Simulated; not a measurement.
# FeKCl3, r2SCAN0: a self-consistent calculation at fixed positions

Program: an electronic-structure code (development build), plane waves with its own PAW datasets. The cell is a known structure type with other elements put in, at an estimated volume. It was generated, and needn't be a real material.

## Input

Lengths are in Å, energies in eV and positions fractional. Keys for the starting density, mixing and convergence are left out.

```yaml
crystal:
  lattice:
    - [4.765257, 0.0, 0.0]
    - [0.0, 4.765257, 0.0]
    - [0.0, 0.0, 4.765257]
  atoms:
    - { symbol: Fe, position: [0.0, 0.0, 0.0] }
    - { symbol: K, position: [0.5, 0.5, 0.5] }
    - { symbol: Cl, position: [0.5, 0.0, 0.0] }
    - { symbol: Cl, position: [0.0, 0.5, 0.0] }
    - { symbol: Cl, position: [0.0, 0.0, 0.5] }
kpoints:
  mp_grid: { grid: [2, 2, 2], shift: [0, 0, 0] }
magnetization:
  spin_polarized: false
scf:
  occupations: { method: fermi_dirac }
hamiltonian:
  pseudopotentials: { kind: paw }
  xc: r2scan0
basis:
  ecutwfc: 500
```

## Result

The hybrid ran on the mesh above. Its free energy and density were then corrected to a 4×4×4 mesh, by adding the change that an r2SCAN run showed between the two meshes.

- Free energy: -9282.7725 eV per cell, -1856.5545 eV per atom (its zero depends on the PAW datasets)
- Valence electrons: 46
- k-points at the start of the run: 4
- Spin: not polarised

Electrons near each atom are the smooth valence density's integral over a sphere (radii in Å: Fe 1.40, K 1.40, Cl 1.28). The spheres may overlap, only waves up to 11 Å⁻¹ are summed, and the values aren't ionic charges.

| Atom | Electrons |
|---|---|
| Fe 1 | 15.40 |
| K 2 | 7.79 |
| Cl 3 | 6.31 |
| Cl 4 | 6.31 |
| Cl 5 | 6.31 |

Long-wave Fourier components of the smooth valence density, as the integral over the cell of the density times exp(-iG·r), in electrons:

| h k l | d, Å | Re | Im |
|---|---|---|---|
| 0 0 1 | 4.765 | 12.2 | 0.00 |
| 0 1 0 | 4.765 | 12.2 | 0.00 |
| 1 0 0 | 4.765 | 12.2 | 0.00 |
| 0 1 1 | 3.369 | 13.4 | 0.00 |
| 0 1 -1 | 3.369 | 13.4 | 0.00 |
| 1 0 1 | 3.369 | 13.4 | 0.00 |
| 1 0 -1 | 3.369 | 13.4 | 0.00 |
| 1 1 0 | 3.369 | 13.4 | 0.00 |
| 1 -1 0 | 3.369 | 13.4 | 0.00 |
| 1 1 1 | 2.751 | -3.06 | 0.00 |
| 1 1 -1 | 2.751 | -3.06 | 0.00 |
| 1 -1 1 | 2.751 | -3.06 | 0.00 |
| 1 -1 -1 | 2.751 | -3.06 | 0.00 |
| 0 0 2 | 2.383 | 20.6 | 0.00 |

This state isn't known to be the ground state. Spin polarisation was switched off, and a magnetic state may lie much lower.
